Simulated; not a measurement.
# Cr2Nb, PBE: a self-consistent calculation at fixed positions

Program: an electronic-structure code (development build), plane waves with its own PAW datasets. The cell is a known structure type with other elements put in, at an estimated volume. It was generated, and needn't be a real material.

## Input

Lengths are in Å, energies in eV and positions fractional. Keys for the starting density, mixing and convergence are left out.

```yaml
crystal:
  lattice:
    - [0.0, 0.0, 3.678754]
    - [2.810995, 0.0, 0.0]
    - [1.405498, 4.075264, -1.839377]
  atoms:
    - { symbol: Cr, position: [0.339, 0.661, 0.678], spin: 2.77, spin_axis: [0.0, 0.0, 1.0] }
    - { symbol: Cr, position: [0.661, 0.339, 0.322], spin: 2.77, spin_axis: [0.90974, 0.0, 0.41518] }
    - { symbol: Nb, position: [0.0, 0.0, 0.0] }
kpoints:
  mp_grid: { grid: [5, 7, 5], shift: [0.0, 0.5, 0.0] }
magnetization:
  noncollinear: true
  spin_orbit: false
scf:
  occupations: { method: fermi_dirac, width: 0.1227 }
hamiltonian:
  pseudopotentials: { kind: paw }
  xc: pbe
basis:
  ecutwfc: 420
```

## Result

The moments were held by a constraint that the input above leaves out: spin_locking {"lock_directions": true}.

- Free energy: -11306.3320 eV per cell, -3768.7773 eV per atom (its zero depends on the PAW datasets)
- Energy extrapolated to zero smearing: -11306.2079 eV per cell
- Valence electrons: 41
- k-points at the start of the run: 54
- Spin: spinor wavefunctions, with every site's spin moment under 0.01 μB

Electrons near each atom are the smooth valence density's integral over a sphere (radii in Å: Cr 1.40, Nb 1.40). The spheres may overlap, only waves up to 11 Å⁻¹ are summed, and the values aren't ionic charges.

| Atom | Electrons |
|---|---|
| Cr 1 | 13.68 |
| Cr 2 | 13.68 |
| Nb 3 | 11.73 |

Long-wave Fourier components of the smooth valence density, as its integral over the cell times exp(-iG·r), in electrons:

| h k l | d, Å | Re | Im |
|---|---|---|---|
| 0 0 1 | 4.075 | -0.74 | 0.00 |
| 1 0 0 | 3.353 | -3.06 | 0.00 |
| 1 0 -1 | 3.353 | -3.06 | 0.00 |
| 0 1 0 | 2.657 | -3.26 | 0.00 |
| 0 1 1 | 2.657 | -3.26 | 0.00 |
| 1 1 0 | 2.234 | 19.2 | 0.00 |
| 1 -1 -1 | 2.234 | 19.2 | 0.00 |
| 1 0 1 | 2.186 | 18.6 | 0.00 |
| 1 0 -2 | 2.186 | 18.6 | 0.00 |
| 0 0 2 | 2.038 | -4.40 | 0.00 |
| 1 1 1 | 1.959 | -2.01 | 0.00 |
| 1 1 -1 | 1.959 | -2.01 | 0.00 |
| 1 -1 0 | 1.959 | -2.01 | 0.00 |
| 1 -1 -2 | 1.959 | -2.01 | 0.00 |
